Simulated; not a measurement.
# SBi2O2, PBE: a self-consistent calculation at fixed positions

Program: an electronic-structure code (development build), plane waves with its own PAW datasets. The cell is a known structure type with other elements put in, at an estimated volume. It was generated, and needn't be a real material.

## Input

Lengths are in Å, energies in eV and positions fractional. Keys for the starting density, mixing and convergence are left out.

```yaml
crystal:
  lattice:
    - [0.0, 3.794321, 0.0]
    - [3.794321, 0.0, 0.0]
    - [1.897161, 1.897161, -5.954774]
  atoms:
    - { symbol: S, position: [0.0, 0.0, 0.0] }
    - { symbol: Bi, position: [0.353, 0.353, 0.294] }
    - { symbol: Bi, position: [0.647, 0.647, 0.706] }
    - { symbol: O, position: [0.5, 0.0, 0.0] }
    - { symbol: O, position: [0.0, 0.5, 0.0] }
kpoints:
  mp_grid: { grid: [5, 5, 3], shift: [0.0, 0.0, 0.0] }
magnetization:
  spin_polarized: false
scf:
  occupations: { method: fermi_dirac, width: 0.0328 }
  lower_state_search: "off"
hamiltonian:
  pseudopotentials: { kind: paw }
  xc: pbe
basis:
  ecutwfc: 420
```

## Result

- Free energy: -26823.9332 eV per cell, -5364.7866 eV per atom (its zero depends on the PAW datasets)
- Energy extrapolated to zero smearing: -26823.9299 eV per cell
- Valence electrons: 48
- k-points at the start of the run: 24
- Spin: not polarised

Electrons near each atom are the smooth valence density's integral over a sphere (radii in Å: S 1.32, Bi 1.40, O 0.95). The spheres may overlap, only waves up to 11 Å⁻¹ are summed, and the values aren't ionic charges.

| Atom | Electrons |
|---|---|
| S 1 | 5.81 |
| Bi 2 | 12.65 |
| Bi 3 | 12.65 |
| O 4 | 5.70 |
| O 5 | 5.70 |

Long-wave Fourier components of the smooth valence density, as the integral over the cell of the density times exp(-iG·r), in electrons:

| h k l | d, Å | Re | Im |
|---|---|---|---|
| 0 0 1 | 5.955 | 8.99 | 0.00 |
| 0 1 0 | 3.615 | -7.93 | 0.00 |
| 0 1 1 | 3.615 | -7.93 | 0.00 |
| 1 0 0 | 3.615 | -7.93 | 0.00 |
| 1 0 1 | 3.615 | -7.93 | 0.00 |
| 0 0 2 | 2.977 | -2.21 | 0.00 |
| 0 1 2 | 2.743 | 15.2 | 0.00 |
| 0 1 -1 | 2.743 | 15.2 | 0.00 |
| 1 0 2 | 2.743 | 15.2 | 0.00 |
| 1 0 -1 | 2.743 | 15.2 | 0.00 |
| 1 1 1 | 2.683 | 7.70 | 0.00 |
| 1 -1 0 | 2.683 | 7.69 | 0.00 |
| 1 1 0 | 2.446 | -9.16 | 0.00 |
| 1 1 2 | 2.446 | -9.14 | 0.00 |

This state isn't known to be the ground state.
